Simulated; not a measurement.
# Pd2Co2O4, PBE +U: a self-consistent calculation at fixed positions

Program: an electronic-structure code (development build), plane waves with its own PAW datasets. The cell matches entry 4515175 of the Crystallography Open Database, at 1.001 times its volume per atom.

## Input

Lengths are in Å, energies in eV and positions fractional. Keys for the starting density, mixing and convergence are left out.

```yaml
crystal:
  lattice:
    - [1.42315191, 0.82165638, 5.96273138]
    - [-2.84630382, 1.64331276, 11.92546276]
    - [0.0, -1.64331276, 5.96273138]
  atoms:
    - { symbol: Pd, position: [0.0, 0.0, 0.0] }
    - { symbol: Pd, position: [0.0, 0.5, 0.0] }
    - { symbol: Co, position: [0.5, 0.25, 0.5] }
    - { symbol: Co, position: [0.5, 0.75, 0.5] }
    - { symbol: O, position: [0.11215, 0.056075, 0.11215] }
    - { symbol: O, position: [0.11215, 0.556075, 0.11215] }
    - { symbol: O, position: [0.88785, 0.443925, 0.88785] }
    - { symbol: O, position: [0.88785, 0.943925, 0.88785] }
kpoints:
  mp_grid: { grid: [7, 4, 7], shift: [0.5, 0.0, 0.5] }
magnetization:
  spin_polarized: true
scf:
  occupations: { method: fermi_dirac, width: 0.0187 }
hamiltonian:
  pseudopotentials: { kind: paw }
  xc: pbe
  hubbard:
    projectors: all-electron-ortho-atomic
    sites: [{ species: Co, l: d, u_eff: 4.91 }]
basis:
  ecutwfc: 420
```

## Result

- Free energy: -26459.4409 eV per cell, -3307.4301 eV per atom (its zero depends on the PAW datasets)
- Energy extrapolated to zero smearing: -26459.4392 eV per cell
- Valence electrons: 94
- k-points at the start of the run: 60
- Spin: collinear, with every site's spin moment under 0.01 μB

Electrons near each atom are the smooth valence density's integral over a sphere (radii in Å: Pd 1.40, Co 1.39, O 0.95). The spheres may overlap, only waves up to 11 Å⁻¹ are summed, and the values aren't ionic charges.

| Atom | Electrons |
|---|---|
| Pd 1 | 17.39 |
| Pd 2 | 17.39 |
| Co 3 | 17.89 |
| Co 4 | 17.89 |
| O 5 | 5.74 |
| O 6 | 5.74 |
| O 7 | 5.74 |
| O 8 | 5.74 |

Long-wave Fourier components of the smooth valence density, as its integral over the cell times exp(-iG·r), in electrons:

| h k l | d, Å | Re | Im |
|---|---|---|---|
| 1 2 1 | 5.963 | -10.6 | 0.00 |
| 2 4 2 | 2.981 | 39.9 | 0.00 |
| 0 2 0 | 2.442 | 8.23 | 0.00 |
| 0 0 1 | 2.442 | 8.25 | 0.00 |
| 1 0 0 | 2.442 | 8.25 | 0.00 |
| 1 0 1 | 2.376 | 42.6 | 0.00 |
| 0 2 1 | 2.376 | 42.6 | 0.00 |
| 1 2 0 | 2.376 | 42.6 | 0.00 |
| 1 4 1 | 2.159 | 24.3 | 0.00 |
| 1 2 2 | 2.159 | 24.3 | 0.00 |
| 2 2 1 | 2.159 | 24.3 | 0.00 |
| 2 2 2 | 2.030 | -15.5 | 0.00 |
| 1 4 2 | 2.030 | -15.5 | 0.00 |
| 2 4 1 | 2.030 | -15.5 | 0.00 |

This state isn't known to be the ground state.
